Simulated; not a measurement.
# K2O2Pt, HSE06: a self-consistent calculation at fixed positions

Program: an electronic-structure code (development build), plane waves with its own PAW datasets. The cell is a known structure type with other elements put in, at an estimated volume. It was generated, and needn't be a real material.

## Input

Lengths are in Å, energies in eV and positions fractional. Keys for the starting density, mixing and convergence are left out.

```yaml
crystal:
  lattice:
    - [0.0, 3.579079, 0.0]
    - [5.261326, 0.0, 0.0]
    - [2.630663, 1.789539, -5.501155]
  atoms:
    - { symbol: K, position: [0.32, 0.32, 0.36] }
    - { symbol: K, position: [0.68, 0.68, 0.64] }
    - { symbol: O, position: [0.36, 0.86, 0.28] }
    - { symbol: O, position: [0.64, 0.14, 0.72] }
    - { symbol: Pt, position: [0.0, 0.0, 0.0] }
kpoints:
  mp_grid: { grid: [3, 2, 2], shift: [0, 0, 0] }
magnetization:
  spin_polarized: false
scf:
  occupations: { method: fermi_dirac }
hamiltonian:
  pseudopotentials: { kind: paw }
  xc: hse06
basis:
  ecutwfc: 420
```

## Result

The hybrid ran on the mesh above. Its free energy and density were then corrected to a 5×4×3 mesh, by adding the change that a PBE run showed between the two meshes.

- Free energy: -16735.2698 eV per cell, -3347.0540 eV per atom (its zero depends on the PAW datasets)
- Valence electrons: 48
- k-points at the start of the run: 6
- Spin: not polarised

Electrons near each atom are the smooth valence density's integral over a sphere (radii in Å: K 1.40, O 0.95, Pt 1.40). The spheres may overlap, only waves up to 11 Å⁻¹ are summed, and the values aren't ionic charges.

| Atom | Electrons |
|---|---|
| K 1 | 7.88 |
| K 2 | 7.88 |
| O 3 | 5.50 |
| O 4 | 5.50 |
| Pt 5 | 16.52 |

Long-wave Fourier components of the smooth valence density, as its integral over the cell times exp(-iG·r), in electrons:

| h k l | d, Å | Re | Im |
|---|---|---|---|
| 0 0 1 | 5.501 | 3.85 | 0.00 |
| 0 1 0 | 4.747 | 15.7 | 0.00 |
| 0 1 1 | 4.747 | 15.7 | 0.00 |
| 1 0 0 | 3.404 | 1.01 | 0.00 |
| 1 0 1 | 3.404 | 1.01 | 0.00 |
| 0 1 2 | 3.009 | 12.7 | 0.00 |
| 0 1 -1 | 3.009 | 12.7 | 0.00 |
| 1 1 1 | 2.959 | 11.8 | 0.00 |
| 1 -1 0 | 2.959 | 11.8 | 0.00 |
| 0 0 2 | 2.751 | 0.37 | 0.00 |
| 0 2 1 | 2.631 | 25.9 | 0.00 |
| 1 1 2 | 2.606 | 5.37 | 0.00 |
| 1 -1 1 | 2.606 | 5.37 | 0.00 |
| 1 -1 -1 | 2.606 | 5.37 | 0.00 |

This state isn't known to be the ground state.
